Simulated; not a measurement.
# Cr2O2Br2, PBE +U: a self-consistent calculation at fixed positions

Program: an electronic-structure code (development build), plane waves with its own PAW datasets. The cell matches entry 1534386 of the Crystallography Open Database, at 1.013 times its volume per atom.

## Input

Lengths are in Å, energies in eV and positions fractional. Keys for the starting density, mixing and convergence are left out.

```yaml
crystal:
  lattice:
    - [3.88011585, 0.0, 0.0]
    - [0.0, 3.24632007, 0.0]
    - [0.0, 0.0, 8.39704077]
  atoms:
    - { symbol: Cr, position: [0.25, 0.25, 0.102], spin: -1.16 }
    - { symbol: Cr, position: [0.75, 0.75, 0.898], spin: -1.16 }
    - { symbol: O, position: [0.25, 0.75, 0.965] }
    - { symbol: O, position: [0.75, 0.25, 0.035] }
    - { symbol: Br, position: [0.25, 0.75, 0.32] }
    - { symbol: Br, position: [0.75, 0.25, 0.68] }
kpoints:
  mp_grid: { grid: [5, 6, 2], shift: [0.0, 0.5, 0.0] }
magnetization:
  spin_polarized: true
scf:
  occupations: { method: fermi_dirac, width: 0.0349 }
  lower_state_search: "off"
hamiltonian:
  pseudopotentials: { kind: paw }
  xc: pbe
  hubbard:
    projectors: all-electron-ortho-atomic
    sites: [{ species: Cr, l: d, u_eff: 5.23 }]
basis:
  ecutwfc: 420
```

## Result

- Free energy: -13454.1742 eV per cell, -2242.3624 eV per atom (its zero depends on the PAW datasets)
- Valence electrons: 54
- Spin: collinear
- Total spin moment of the cell: about -6.0 μB

Electrons near each atom are the smooth valence density's integral over a sphere (radii in Å: Cr 1.40, O 0.95, Br 1.40). The spheres may overlap, only waves up to 11 Å⁻¹ are summed, and the values aren't ionic charges. The spin moments are the program's own, from other spheres that don't overlap.

| Atom | Electrons | Spin moment, μB |
|---|---|---|
| Cr 1 | 13.74 | -2.56 |
| Cr 2 | 13.74 | -2.56 |
| O 3 | 5.78 | 0.09 |
| O 4 | 5.78 | 0.09 |
| Br 5 | 6.19 | 0.07 |
| Br 6 | 6.19 | 0.07 |

Long-wave Fourier components of the smooth valence density, as its integral over the cell times exp(-iG·r), in electrons:

| h k l | d, Å | Re | Im |
|---|---|---|---|
| 0 0 1 | 8.397 | 26.9 | 0.00 |
| 0 0 2 | 4.199 | 9.87 | 0.00 |
| 1 0 1 | 3.522 | -16.6 | 0.00 |
| 1 0 -1 | 3.522 | 16.6 | 0.00 |
| 0 1 1 | 3.028 | -7.76 | 0.00 |
| 0 1 -1 | 3.028 | 7.76 | 0.00 |
| 1 0 2 | 2.850 | -9.62 | 0.00 |
| 1 0 -2 | 2.850 | 9.62 | 0.00 |
| 0 0 3 | 2.799 | 5.53 | 0.00 |
| 0 1 2 | 2.568 | -22.5 | 0.00 |
| 0 1 -2 | 2.568 | 22.5 | 0.00 |
| 1 1 0 | 2.490 | -4.71 | 0.00 |
| 1 -1 0 | 2.490 | 4.71 | 0.00 |
| 1 1 1 | 2.387 | -6.60 | 0.00 |

This state isn't known to be the ground state.
